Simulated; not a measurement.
# Cr4Te4, LDA: a self-consistent calculation at fixed positions

Program: an electronic-structure code (development build), plane waves with its own PAW datasets. The cell is a slab in vacuum. It was generated, and needn't be a real material.

## Input

Lengths are in Å, energies in eV and positions fractional. Keys for the starting density, mixing and convergence are left out.

```yaml
crystal:
  lattice:
    - [5.98545, 0.0, 0.0]
    - [-0.001644, 3.739023, 0.0]
    - [0.0, 0.0, 15.740935]
  atoms:
    - { symbol: Cr, position: [0.968135, 0.277816, 0.340868] }
    - { symbol: Cr, position: [0.965769, 0.784894, 0.186983] }
    - { symbol: Cr, position: [0.492497, 0.734763, 0.128095] }
    - { symbol: Cr, position: [0.443832, 0.287931, 0.394949] }
    - { symbol: Te, position: [0.246049, 0.244282, 0.093587] }
    - { symbol: Te, position: [0.757394, 0.74061, 0.025201] }
    - { symbol: Te, position: [0.232906, 0.780281, 0.286304] }
    - { symbol: Te, position: [0.710721, 0.300421, 0.227455] }
kpoints:
  mp_grid: { grid: [3, 5, 1], shift: [0.0, 0.5, 0.0] }
magnetization:
  spin_polarized: false
scf:
  occupations: { method: fermi_dirac }
  lower_state_search: "off"
hamiltonian:
  pseudopotentials: { kind: paw }
  xc: lda
basis:
  ecutwfc: 420
```

## Result

- Free energy: -40591.2376 eV per cell, -5073.9047 eV per atom (its zero depends on the PAW datasets)
- Energy extrapolated to zero smearing: -40590.9256 eV per cell
- Valence electrons: 120
- k-points at the start of the run: 8
- Spin: not polarised

Electrons near each atom are the smooth valence density's integral over a sphere (radii in Å: Cr 1.40, Te 1.40). The spheres may overlap, only waves up to 11 Å⁻¹ are summed, and the values aren't ionic charges.

| Atom | Electrons |
|---|---|
| Cr 1 | 13.36 |
| Cr 2 | 13.85 |
| Cr 3 | 13.95 |
| Cr 4 | 12.82 |
| Te 5 | 14.28 |
| Te 6 | 14.21 |
| Te 7 | 14.45 |
| Te 8 | 14.45 |

Long-wave Fourier components of the smooth valence density, as its integral over the cell times exp(-iG·r), in electrons:

| h k l | d, Å | Re | Im |
|---|---|---|---|
| 0 0 1 | 15.741 | 23.7 | -84.4 |
| 0 0 2 | 7.870 | -19.6 | -13.5 |
| 1 0 0 | 5.985 | -0.54 | -0.04 |
| 1 0 1 | 5.595 | -5.22 | 5.79 |
| 1 0 -1 | 5.595 | 2.66 | 13.3 |
| 0 0 3 | 5.247 | 8.69 | -13.0 |
| 1 0 2 | 4.764 | -8.39 | 7.30 |
| 1 0 -2 | 4.764 | -17.0 | -1.46 |
| 1 0 3 | 3.946 | -4.68 | 16.6 |
| 1 0 -3 | 3.946 | 18.6 | -17.7 |
| 0 0 4 | 3.935 | -9.98 | -9.33 |
| 0 1 0 | 3.739 | -4.63 | 0.80 |
| 0 1 1 | 3.638 | -0.16 | 25.4 |
| 0 1 -1 | 3.638 | 3.82 | 19.6 |

This state isn't known to be the ground state.
